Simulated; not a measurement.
# Sn2Lu2Ag2, r2SCAN: a self-consistent calculation at fixed positions

Program: an electronic-structure code (development build), plane waves with its own PAW datasets. The cell matches entry 7209347 of the Crystallography Open Database, at 0.991 times its volume per atom.

## Input

Lengths are in Å, energies in eV and positions fractional. Keys for the starting density, mixing and convergence are left out.

```yaml
crystal:
  lattice:
    - [4.621091, 0.0, 0.0]
    - [-2.310546, 4.001985, 0.0]
    - [0.0, 0.0, 7.210298]
  atoms:
    - { symbol: Sn, position: [0.3333, 0.6667, 0.279] }
    - { symbol: Sn, position: [0.6666, 0.3333, 0.779] }
    - { symbol: Lu, position: [0.0, 0.0, 0.0] }
    - { symbol: Lu, position: [0.0, 0.0, 0.5] }
    - { symbol: Ag, position: [0.3333, 0.6667, 0.685] }
    - { symbol: Ag, position: [0.6666, 0.3333, 0.185] }
kpoints:
  mp_grid: { grid: [5, 5, 3], shift: [0.0, 0.0, 0.0] }
magnetization:
  spin_polarized: false
scf:
  occupations: { method: fermi_dirac, width: 0.0143 }
  lower_state_search: "off"
hamiltonian:
  pseudopotentials: { kind: paw }
  xc: r2scan
basis:
  ecutwfc: 500
```

## Result

- Free energy: -56775.8760 eV per cell, -9462.6460 eV per atom (its zero depends on the PAW datasets)
- Energy extrapolated to zero smearing: -56775.8760 eV per cell
- Valence electrons: 116
- k-points at the start of the run: 24
- Spin: not polarised

Electrons near each atom are the smooth valence density's integral over a sphere (radii in Å: Sn 1.40, Lu 1.40, Ag 1.40). The spheres may overlap, only waves up to 11 Å⁻¹ are summed, and the values aren't ionic charges.

| Atom | Electrons |
|---|---|
| Sn 1 | 12.46 |
| Sn 2 | 12.46 |
| Lu 3 | 22.81 |
| Lu 4 | 22.81 |
| Ag 5 | 18.27 |
| Ag 6 | 18.27 |

Long-wave Fourier components of the smooth valence density, as its integral over the cell times exp(-iG·r), in electrons:

| h k l | d, Å | Re | Im |
|---|---|---|---|
| 0 1 0 | 4.002 | 14.4 | 0.00 |
| 1 0 0 | 4.002 | 14.4 | -0.01 |
| 1 -1 0 | 4.002 | 14.4 | -0.01 |
| 0 0 2 | 3.605 | 0.57 | -14.0 |
| 0 1 1 | 3.499 | -6.42 | -12.6 |
| 0 1 -1 | 3.499 | 6.42 | -12.6 |
| 1 0 1 | 3.499 | 6.42 | 12.6 |
| 1 0 -1 | 3.499 | -6.43 | 12.6 |
| 1 -1 1 | 3.499 | -6.42 | -12.6 |
| 1 -1 -1 | 3.499 | 6.43 | -12.6 |
| 0 1 2 | 2.679 | 46.6 | 5.76 |
| 0 1 -2 | 2.679 | 46.6 | -5.76 |
| 1 0 2 | 2.679 | 46.6 | 5.76 |
| 1 0 -2 | 2.679 | 46.6 | -5.76 |

This state isn't known to be the ground state.
